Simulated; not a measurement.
# Rb2, a composed functional: a self-consistent calculation at fixed positions

Program: an electronic-structure code (development build), plane waves with its own PAW datasets. The cell is a known structure type with other elements put in, at an estimated volume. It was generated, and needn't be a real material.

## Input

Lengths are in Å, energies in eV and positions fractional. Keys for the starting density, mixing and convergence are left out.

```yaml
crystal:
  lattice:
    - [4.782173, 0.0, 0.0]
    - [-2.391086, 4.141483, 0.0]
    - [0.0, 0.0, 7.81531]
  atoms:
    - { symbol: Rb, position: [0.33333, 0.66667, 0.25] }
    - { symbol: Rb, position: [0.66666, 0.33333, 0.75] }
kpoints:
  mp_grid: { grid: [4, 4, 3], shift: [0.0, 0.0, 0.5] }
magnetization:
  spin_polarized: false
scf:
  occupations: { method: fermi_dirac }
  lower_state_search: "off"
hamiltonian:
  pseudopotentials: { kind: paw }
  xc: { exchange: { rpbe: 0.72, rpw86: 0.28 }, correlation: lyp }
basis:
  ecutwfc: 420
```

## Result

- Free energy: -6563.9100 eV per cell, -3281.9550 eV per atom (its zero depends on the PAW datasets)
- Energy extrapolated to zero smearing: -6563.8734 eV per cell
- Valence electrons: 18
- k-points at the start of the run: 8
- Spin: not polarised

Electrons near each atom are the smooth valence density's integral over a sphere (radii in Å: Rb 1.40). The spheres may overlap, only waves up to 11 Å⁻¹ are summed, and the values aren't ionic charges.

| Atom | Electrons |
|---|---|
| Rb 1 | 7.43 |
| Rb 2 | 7.43 |

Long-wave Fourier components of the smooth valence density, as its integral over the cell times exp(-iG·r), in electrons:

| h k l | d, Å | Re | Im |
|---|---|---|---|
| 1 0 0 | 4.141 | -5.69 | 0.00 |
| 1 -1 0 | 4.141 | -5.69 | 0.00 |
| 0 1 0 | 4.141 | -5.69 | 0.00 |
| 0 0 2 | 3.908 | -10.8 | 0.00 |
| 1 0 1 | 3.659 | -8.88 | 0.00 |
| 1 0 -1 | 3.659 | 8.88 | 0.00 |
| 1 -1 1 | 3.659 | 8.88 | 0.00 |
| 1 -1 -1 | 3.659 | -8.88 | 0.00 |
| 0 1 1 | 3.659 | 8.88 | 0.00 |
| 0 1 -1 | 3.659 | -8.88 | 0.00 |
| 1 0 2 | 2.842 | 3.87 | 0.00 |
| 1 0 -2 | 2.842 | 3.87 | 0.00 |
| 1 -1 2 | 2.842 | 3.87 | 0.00 |
| 1 -1 -2 | 2.842 | 3.87 | 0.00 |

This state isn't known to be the ground state.
